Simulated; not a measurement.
# BiBa2Sb2, a composed functional: a self-consistent calculation at fixed positions

Program: an electronic-structure code (development build), plane waves with its own PAW datasets. The cell is strained, with displaced atoms. It was generated, and needn't be a real material.

## Input

Lengths are in Å, energies in eV and positions fractional. Keys for the starting density, mixing and convergence are left out.

```yaml
crystal:
  lattice:
    - [-2.435505, 3.940319, 5.118791]
    - [4.965257, 0.022239, 0.02845]
    - [2.471105, 3.977675, -5.13053]
  atoms:
    - { symbol: Bi, position: [0.981166, 0.957811, 0.022853] }
    - { symbol: Ba, position: [0.716928, 0.251605, 0.259705] }
    - { symbol: Ba, position: [0.327862, 0.748424, 0.757593] }
    - { symbol: Sb, position: [0.7156, 0.46018, 0.724535] }
    - { symbol: Sb, position: [0.298443, 0.546501, 0.302068] }
kpoints:
  mp_grid: { grid: [3, 4, 3], shift: [0.5, 0.0, 0.0] }
magnetization:
  spin_polarized: false
scf:
  occupations: { method: fermi_dirac }
  lower_state_search: "off"
hamiltonian:
  pseudopotentials: { kind: paw }
  xc: { exchange: { rpw86: 0.4, slater: 0.6 }, correlation: lda }
basis:
  ecutwfc: 420
```

## Result

- Free energy: -36956.0865 eV per cell, -7391.2173 eV per atom (its zero depends on the PAW datasets)
- Energy extrapolated to zero smearing: -36956.0482 eV per cell
- Valence electrons: 65
- k-points at the start of the run: 19
- Spin: not polarised

Electrons near each atom are the smooth valence density's integral over a sphere (radii in Å: Bi 1.40, Ba 1.40, Sb 1.40). The spheres may overlap, only waves up to 11 Å⁻¹ are summed, and the values aren't ionic charges.

| Atom | Electrons |
|---|---|
| Bi 1 | 12.82 |
| Ba 2 | 7.36 |
| Ba 3 | 7.34 |
| Sb 4 | 13.10 |
| Sb 5 | 13.10 |

Long-wave Fourier components of the smooth valence density, as its integral over the cell times exp(-iG·r), in electrons:

| h k l | d, Å | Re | Im |
|---|---|---|---|
| 0 0 1 | 6.281 | 6.21 | -1.32 |
| 1 0 0 | 6.263 | 0.87 | 2.51 |
| 1 0 -1 | 5.139 | 23.7 | 5.08 |
| 0 1 0 | 4.491 | -11.9 | 3.35 |
| 1 -1 -1 | 4.451 | -7.30 | -1.75 |
| 0 1 1 | 4.223 | 10.7 | 0.71 |
| 1 -1 0 | 4.189 | 0.17 | -0.09 |
| 1 0 1 | 3.959 | 0.64 | 0.34 |
| 1 1 0 | 3.276 | 25.0 | 1.50 |
| 0 1 -1 | 3.265 | 15.2 | 3.80 |
| 1 -1 -2 | 3.250 | 24.6 | 2.29 |
| 2 -1 -1 | 3.229 | 14.3 | -0.33 |
| 1 0 -2 | 3.148 | 6.09 | 2.64 |
| 0 0 2 | 3.141 | -15.6 | 1.20 |

This state isn't known to be the ground state.
